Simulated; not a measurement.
# VO3La, PBE +U: a self-consistent calculation at fixed positions

Program: an electronic-structure code (development build), plane waves with its own PAW datasets. The cell is a known structure type with other elements put in, at an estimated volume. It was generated, and needn't be a real material.

## Input

Lengths are in Å, energies in eV and positions fractional. Keys for the starting density, mixing and convergence are left out.

```yaml
crystal:
  lattice:
    - [4.01641155, 0.0, 0.0]
    - [0.0, 4.01641155, 0.0]
    - [0.0, 0.0, 4.01641155]
  atoms:
    - { symbol: V, position: [0.0, 0.0, 0.0], spin: 2.0 }
    - { symbol: O, position: [0.5, 0.0, 0.0] }
    - { symbol: O, position: [0.0, 0.5, 0.0] }
    - { symbol: O, position: [0.0, 0.0, 0.5] }
    - { symbol: La, position: [0.5, 0.5, 0.5] }
kpoints:
  mp_grid: { grid: [5, 5, 5], shift: [0.0, 0.0, 0.0] }
magnetization:
  spin_polarized: true
scf:
  occupations: { method: gaussian, width: 0.0659 }
hamiltonian:
  pseudopotentials: { kind: paw }
  xc: pbe
  hubbard:
    projectors: all-electron-ortho-atomic
    sites: [{ species: V, l: d, u_eff: 3.04 }]
basis:
  ecutwfc: 420
```

## Result

- Free energy: -10869.3225 eV per cell, -2173.8645 eV per atom (its zero depends on the PAW datasets)
- Energy extrapolated to zero smearing: -10869.3225 eV per cell
- Valence electrons: 42
- k-points at the start of the run: 63 (the crystal's symmetry wasn't imposed)
- Spin: collinear
- Total spin moment of the cell: about 2.0 μB

Electrons near each atom are the smooth valence density's integral over a sphere (radii in Å: V 1.40, O 0.95, La 1.40). The spheres may overlap, only waves up to 11 Å⁻¹ are summed, and the values aren't ionic charges. The spin moments are the program's own, from other spheres that don't overlap.

| Atom | Electrons | Spin moment, μB |
|---|---|---|
| V 1 | 12.83 | 1.50 |
| O 2 | 5.70 | 0.01 |
| O 3 | 5.70 | 0.01 |
| O 4 | 5.70 | 0.01 |
| La 5 | 8.03 | 0.03 |

Eigenvalues of the Hubbard occupation matrices (spin up; spin down):

- V 1 3d: 0.14 0.25 0.25 0.98 0.98; 0.08 0.08 0.10 0.22 0.22

Long-wave Fourier components of the smooth valence density, as the integral over the cell of the density times exp(-iG·r), in electrons:

| h k l | d, Å | Re | Im |
|---|---|---|---|
| 0 0 1 | 4.016 | 9.08 | 0.00 |
| 0 1 0 | 4.016 | 9.08 | 0.00 |
| 1 0 0 | 4.016 | 9.08 | 0.00 |
| 0 1 1 | 2.840 | 7.23 | 0.00 |
| 0 1 -1 | 2.840 | 7.12 | 0.00 |
| 1 0 1 | 2.840 | 7.23 | 0.00 |
| 1 0 -1 | 2.840 | 7.12 | 0.00 |
| 1 1 0 | 2.840 | 7.23 | 0.00 |
| 1 -1 0 | 2.840 | 7.12 | 0.00 |
| 1 1 1 | 2.319 | -6.50 | 0.00 |
| 1 1 -1 | 2.319 | -6.58 | 0.00 |
| 1 -1 1 | 2.319 | -6.58 | 0.00 |
| 1 -1 -1 | 2.319 | -6.58 | 0.00 |
| 0 0 2 | 2.008 | 16.3 | 0.00 |

This state isn't known to be the ground state.
